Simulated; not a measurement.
# Cu8O4Cl8N, PBE +U: a self-consistent calculation at fixed positions

Program: an electronic-structure code (development build), plane waves with its own PAW datasets. The cell is a crystal's, with a point defect. It was generated, and needn't be a real material. It carries a charge of +1 e.

## Input

Lengths are in Å, energies in eV and positions fractional. Keys for the starting density, mixing and convergence are left out.

```yaml
crystal:
  lattice:
    - [-5.018749, 4.913972, 7.47454]
    - [4.67598, -0.045392, 3.543715]
    - [0.085028, 4.961587, -3.712649]
  atoms:
    - { symbol: Cu, position: [0.00641, 0.023455, 0.987508], spin: 1.0 }
    - { symbol: Cu, position: [0.496204, 0.515761, 0.495451], spin: -1.0 }
    - { symbol: Cu, position: [0.99416, 0.489502, 0.526897], spin: -1.0 }
    - { symbol: Cu, position: [0.501426, 0.998508, 0.975614], spin: 1.0 }
    - { symbol: Cu, position: [0.257229, 0.268718, 0.265738], spin: -1.0 }
    - { symbol: Cu, position: [0.748042, 0.733156, 0.780618], spin: 1.0 }
    - { symbol: Cu, position: [0.994192, 0.489453, 0.985461], spin: 1.0 }
    - { symbol: Cu, position: [0.494706, 0.01019, 0.494642], spin: -1.0 }
    - { symbol: O, position: [0.073309, 0.308982, 0.19537] }
    - { symbol: O, position: [0.575733, 0.813923, 0.681893] }
    - { symbol: O, position: [0.445176, 0.172889, 0.299864] }
    - { symbol: O, position: [0.93158, 0.695027, 0.825368] }
    - { symbol: Cl, position: [0.203893, 0.875814, 0.055078] }
    - { symbol: Cl, position: [0.707743, 0.390751, 0.539027] }
    - { symbol: Cl, position: [0.411809, 0.246412, 0.800557] }
    - { symbol: Cl, position: [0.909438, 0.729687, 0.352223] }
    - { symbol: Cl, position: [0.287111, 0.657667, 0.442586] }
    - { symbol: Cl, position: [0.795047, 0.10657, 0.945764] }
    - { symbol: Cl, position: [0.081168, 0.207529, 0.633607] }
    - { symbol: Cl, position: [0.57185, 0.734309, 0.156898] }
    - { symbol: "N", position: [0.720917, 0.014019, 0.267837] }
kpoints:
  mp_grid: { grid: [2, 4, 3], shift: [0.5, 0.0, 0.5] }
magnetization:
  spin_polarized: true
scf:
  occupations: { method: fermi_dirac }
hamiltonian:
  pseudopotentials: { kind: paw }
  xc: pbe
  hubbard:
    sites: [{ species: Cu, l: d, u_eff: 4.31 }]
    projectors: all-electron-ortho-atomic
total_charge: 1
basis:
  ecutwfc: 420
```

## Result

- Free energy: -64284.4800 eV per cell, -3061.1657 eV per atom (its zero depends on the PAW datasets)
- Energy extrapolated to zero smearing: -64284.4246 eV per cell
- Valence electrons: 236
- k-points at the start of the run: 12
- Spin: collinear

Electrons near each atom are the smooth valence density's integral over a sphere (radii in Å: Cu 1.40, O 0.95, Cl 1.28, N 1.02). The spheres may overlap, only waves up to 11 Å⁻¹ are summed, and the values aren't ionic charges. The spin moments are the program's own, from other spheres that don't overlap.

| Atom | Electrons | Spin moment, μB |
|---|---|---|
| Cu 1 | 19.00 | 0.48 |
| Cu 2 | 18.74 | -0.49 |
| Cu 3 | 18.84 | -0.45 |
| Cu 4 | 18.75 | 0.50 |
| Cu 5 | 18.80 | -0.52 |
| Cu 6 | 19.32 | -0.36 |
| Cu 7 | 18.60 | 0.48 |
| Cu 8 | 19.10 | -0.52 |
| O 9 | 5.62 | 0.02 |
| O 10 | 5.66 | -0.11 |
| O 11 | 5.66 | -0.18 |
| O 12 | 5.68 | -0.02 |
| Cl 13 | 6.22 | 0.01 |
| Cl 14 | 6.31 | -0.06 |
| Cl 15 | 6.29 | -0.01 |
| Cl 16 | 6.20 | 0.07 |
| Cl 17 | 6.23 | -0.13 |
| Cl 18 | 6.29 | 0.09 |
| Cl 19 | 6.25 | 0.02 |
| Cl 20 | 6.17 | -0.01 |
| N 21 | 4.18 | 1.22 |

Long-wave Fourier components of the smooth valence density, as the integral over the cell of the density times exp(-iG·r), in electrons:

| h k l | d, Å | Re | Im |
|---|---|---|---|
| 1 0 0 | 10.235 | -1.77 | 4.60 |
| 0 0 1 | 5.783 | -1.11 | 2.08 |
| 0 1 0 | 5.479 | 2.60 | -2.41 |
| 1 0 -1 | 5.137 | 72.8 | -0.41 |
| 2 0 0 | 5.117 | 70.1 | 1.78 |
| 0 1 -1 | 4.951 | 71.8 | 5.42 |
| 1 0 1 | 4.938 | 1.67 | 10.2 |
| 1 1 0 | 4.885 | -74.4 | -4.36 |
| 1 -1 0 | 4.777 | 0.36 | 5.27 |
| 1 1 -1 | 4.573 | -8.64 | 3.65 |
| 1 -1 1 | 4.349 | 8.38 | 0.55 |
| 2 0 -1 | 3.923 | -0.28 | -12.5 |
| 2 1 0 | 3.791 | 1.17 | -10.2 |
| 2 0 1 | 3.747 | -2.18 | 7.00 |

This state isn't known to be the ground state.
